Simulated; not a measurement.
# ScH2, r2SCAN: a self-consistent calculation at fixed positions

Program: an electronic-structure code (development build), plane waves with its own PAW datasets. The cell matches entry 9009038 of the Crystallography Open Database, at 1.047 times its volume per atom.

## Input

Lengths are in Å, energies in eV and positions fractional. Keys for the starting density, mixing and convergence are left out.

```yaml
crystal:
  lattice:
    - [0.0, 2.42841, 2.42841]
    - [2.42841, 0.0, 2.42841]
    - [2.42841, 2.42841, 0.0]
  atoms:
    - { symbol: Sc, position: [0.0, 0.0, 0.0] }
    - { symbol: H, position: [0.25, 0.25, 0.25] }
    - { symbol: H, position: [0.75, 0.75, 0.75] }
kpoints:
  mp_grid: { grid: [6, 6, 6], shift: [0.0, 0.0, 0.0] }
magnetization:
  spin_polarized: false
scf:
  occupations: { method: fermi_dirac }
  lower_state_search: "off"
hamiltonian:
  pseudopotentials: { kind: paw }
  xc: r2scan
basis:
  ecutwfc: 500
```

## Result

- Free energy: -2174.7291 eV per cell, -724.9097 eV per atom (its zero depends on the PAW datasets)
- Energy extrapolated to zero smearing: -2174.7177 eV per cell
- Valence electrons: 13
- k-points at the start of the run: 16
- Spin: not polarised

Electrons near each atom are the smooth valence density's integral over a sphere (radii in Å: Sc 1.40, H 0.66). The spheres may overlap, only waves up to 11 Å⁻¹ are summed, and the values aren't ionic charges.

| Atom | Electrons |
|---|---|
| Sc 1 | 9.54 |
| H 2 | 0.71 |
| H 3 | 0.71 |

Long-wave Fourier components of the smooth valence density, as its integral over the cell times exp(-iG·r), in electrons:

| h k l | d, Å | Re | Im |
|---|---|---|---|
| 0 0 1 | 2.804 | 5.89 | 0.00 |
| 0 1 0 | 2.804 | 5.89 | 0.00 |
| 1 0 0 | 2.804 | 5.89 | 0.00 |
| 1 1 1 | 2.804 | 5.89 | 0.00 |
| 0 1 1 | 2.428 | 3.92 | 0.00 |
| 1 0 1 | 2.428 | 3.92 | 0.00 |
| 1 1 0 | 2.428 | 3.92 | 0.00 |
| 0 1 -1 | 1.717 | 3.97 | 0.00 |
| 1 0 -1 | 1.717 | 3.97 | 0.00 |
| 1 1 2 | 1.717 | 3.97 | 0.00 |
| 1 -1 0 | 1.717 | 3.97 | 0.00 |
| 1 2 1 | 1.717 | 3.97 | 0.00 |
| 2 1 1 | 1.717 | 3.97 | 0.00 |
| 0 1 2 | 1.464 | 2.25 | 0.00 |

This state isn't known to be the ground state.
